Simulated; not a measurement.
# VKNa2O2, a composed functional: a self-consistent calculation at fixed positions

Program: an electronic-structure code (development build), plane waves with its own PAW datasets. The cell is a known structure type with other elements put in, at an estimated volume. It was generated, and needn't be a real material.

## Input

Lengths are in Å, energies in eV and positions fractional. Keys for the starting density, mixing and convergence are left out.

```yaml
crystal:
  lattice:
    - [0.0, 4.401103, 0.0]
    - [4.401103, 0.0, 0.0]
    - [2.200552, 2.200552, -5.538758]
  atoms:
    - { symbol: V, position: [0.0, 0.0, 0.0], spin: 2.0 }
    - { symbol: K, position: [0.581, 0.581, 0.838] }
    - { symbol: Na, position: [0.266, 0.766, 0.468] }
    - { symbol: Na, position: [0.766, 0.266, 0.468] }
    - { symbol: O, position: [0.833, 0.833, 0.334] }
    - { symbol: O, position: [0.159, 0.159, 0.682] }
kpoints:
  mp_grid: { grid: [3, 3, 2], shift: [0, 0, 0] }
magnetization:
  spin_polarized: true
scf:
  occupations: { method: fermi_dirac, width: 0.0387 }
hamiltonian:
  pseudopotentials: { kind: paw }
  xc: { exchange: pbe, correlation: pbe, exx: { coeff: 0.307 } }
basis:
  ecutwfc: 420
```

## Result

The hybrid ran on the mesh above. Its free energy and density were then corrected to a 5×5×3 mesh, by adding the change that a PBE run showed between the two meshes.

- Free energy: -8560.9548 eV per cell, -1426.8258 eV per atom (its zero depends on the PAW datasets)
- Valence electrons: 52
- k-points at the start of the run: 8
- Spin: collinear
- Total spin moment of the cell: about 2.0 μB

Electrons near each atom are the smooth valence density's integral over a sphere (radii in Å: V 1.40, K 1.40, Na 1.40, O 0.95). The spheres may overlap, only waves up to 11 Å⁻¹ are summed, and the values aren't ionic charges. The spin moments are the program's own, from other spheres that don't overlap.

| Atom | Electrons | Spin moment, μB |
|---|---|---|
| V 1 | 12.83 | 1.34 |
| K 2 | 7.91 | 0.01 |
| Na 3 | 8.38 | 0.00 |
| Na 4 | 8.38 | 0.00 |
| O 5 | 5.72 | -0.06 |
| O 6 | 5.72 | -0.07 |

Long-wave Fourier components of the smooth valence density, as its integral over the cell times exp(-iG·r), in electrons:

| h k l | d, Å | Re | Im |
|---|---|---|---|
| 0 0 1 | 5.539 | -5.83 | 3.20 |
| 0 1 1 | 4.090 | 9.98 | -3.25 |
| 1 0 0 | 4.090 | 9.98 | 3.25 |
| 1 0 1 | 4.090 | 9.98 | -3.25 |
| 0 1 0 | 4.090 | 9.98 | 3.25 |
| 1 1 1 | 3.112 | 9.41 | 0.00 |
| 1 -1 0 | 3.112 | 9.42 | 0.00 |
| 0 1 -1 | 2.829 | -1.01 | 4.09 |
| 1 0 -1 | 2.829 | -1.01 | 4.09 |
| 0 1 2 | 2.829 | -1.01 | -4.09 |
| 1 0 2 | 2.829 | -1.01 | -4.09 |
| 0 0 2 | 2.769 | 12.9 | 9.80 |
| 1 1 0 | 2.713 | 18.6 | -6.67 |
| 1 1 2 | 2.713 | 18.6 | 6.67 |

This state isn't known to be the ground state.
